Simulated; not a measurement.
# Pd3Tl3Dy3, PBE: a self-consistent calculation at fixed positions

Program: an electronic-structure code (development build), plane waves with its own PAW datasets. The cell matches entry 1524359 of the Crystallography Open Database, at 0.989 times its volume per atom.

## Input

Lengths are in Å, energies in eV and positions fractional. Keys for the starting density, mixing and convergence are left out.

```yaml
crystal:
  lattice:
    - [7.690382, 0.0, 0.0]
    - [-3.845191, 6.66007, 0.0]
    - [0.0, 0.0, 3.71569]
  atoms:
    - { symbol: Pd, position: [0.0, 0.0, 0.5] }
    - { symbol: Pd, position: [0.3333, 0.6667, 0.0] }
    - { symbol: Pd, position: [0.6667, 0.3333, 0.0] }
    - { symbol: Tl, position: [0.245, 0.0, 0.0] }
    - { symbol: Tl, position: [0.755, 0.755, 0.0] }
    - { symbol: Tl, position: [0.0, 0.245, 0.0] }
    - { symbol: Dy, position: [0.585, 0.0, 0.5] }
    - { symbol: Dy, position: [0.415, 0.415, 0.5] }
    - { symbol: Dy, position: [0.0, 0.585, 0.5] }
kpoints:
  mp_grid: { grid: [3, 3, 5], shift: [0.0, 0.0, 0.5] }
magnetization:
  spin_polarized: false
scf:
  occupations: { method: fermi_dirac }
  lower_state_search: "off"
hamiltonian:
  pseudopotentials: { kind: paw }
  xc: pbe
basis:
  ecutwfc: 420
```

## Result

- Free energy: -87061.3942 eV per cell, -9673.4882 eV per atom (its zero depends on the PAW datasets)
- Energy extrapolated to zero smearing: -87060.2215 eV per cell
- Valence electrons: 153
- k-points at the start of the run: 12
- Spin: not polarised

Electrons near each atom are the smooth valence density's integral over a sphere (radii in Å: Pd 1.40, Tl 1.40, Dy 1.40). The spheres may overlap, only waves up to 11 Å⁻¹ are summed, and the values aren't ionic charges.

| Atom | Electrons |
|---|---|
| Pd 1 | 17.63 |
| Pd 2 | 17.35 |
| Pd 3 | 17.35 |
| Tl 4 | 11.51 |
| Tl 5 | 11.51 |
| Tl 6 | 11.51 |
| Dy 7 | 17.93 |
| Dy 8 | 17.93 |
| Dy 9 | 17.93 |

Long-wave Fourier components of the smooth valence density, as its integral over the cell times exp(-iG·r), in electrons:

| h k l | d, Å | Re | Im |
|---|---|---|---|
| 0 1 0 | 6.660 | -0.94 | 0.00 |
| 1 0 0 | 6.660 | -0.94 | 0.00 |
| 1 -1 0 | 6.660 | -0.95 | 0.00 |
| 1 1 0 | 3.845 | 14.8 | 11.1 |
| 1 -2 0 | 3.845 | 14.8 | 11.1 |
| 2 -1 0 | 3.845 | 14.8 | -11.1 |
| 0 0 1 | 3.716 | -4.57 | 0.00 |
| 0 2 0 | 3.330 | 19.0 | 0.00 |
| 2 0 0 | 3.330 | 19.0 | 0.00 |
| 2 -2 0 | 3.330 | 19.0 | 0.00 |
| 0 1 1 | 3.245 | -7.21 | 0.00 |
| 0 1 -1 | 3.245 | -7.21 | 0.00 |
| 1 0 1 | 3.245 | -7.21 | 0.00 |
| 1 0 -1 | 3.245 | -7.21 | 0.00 |

This state isn't known to be the ground state.
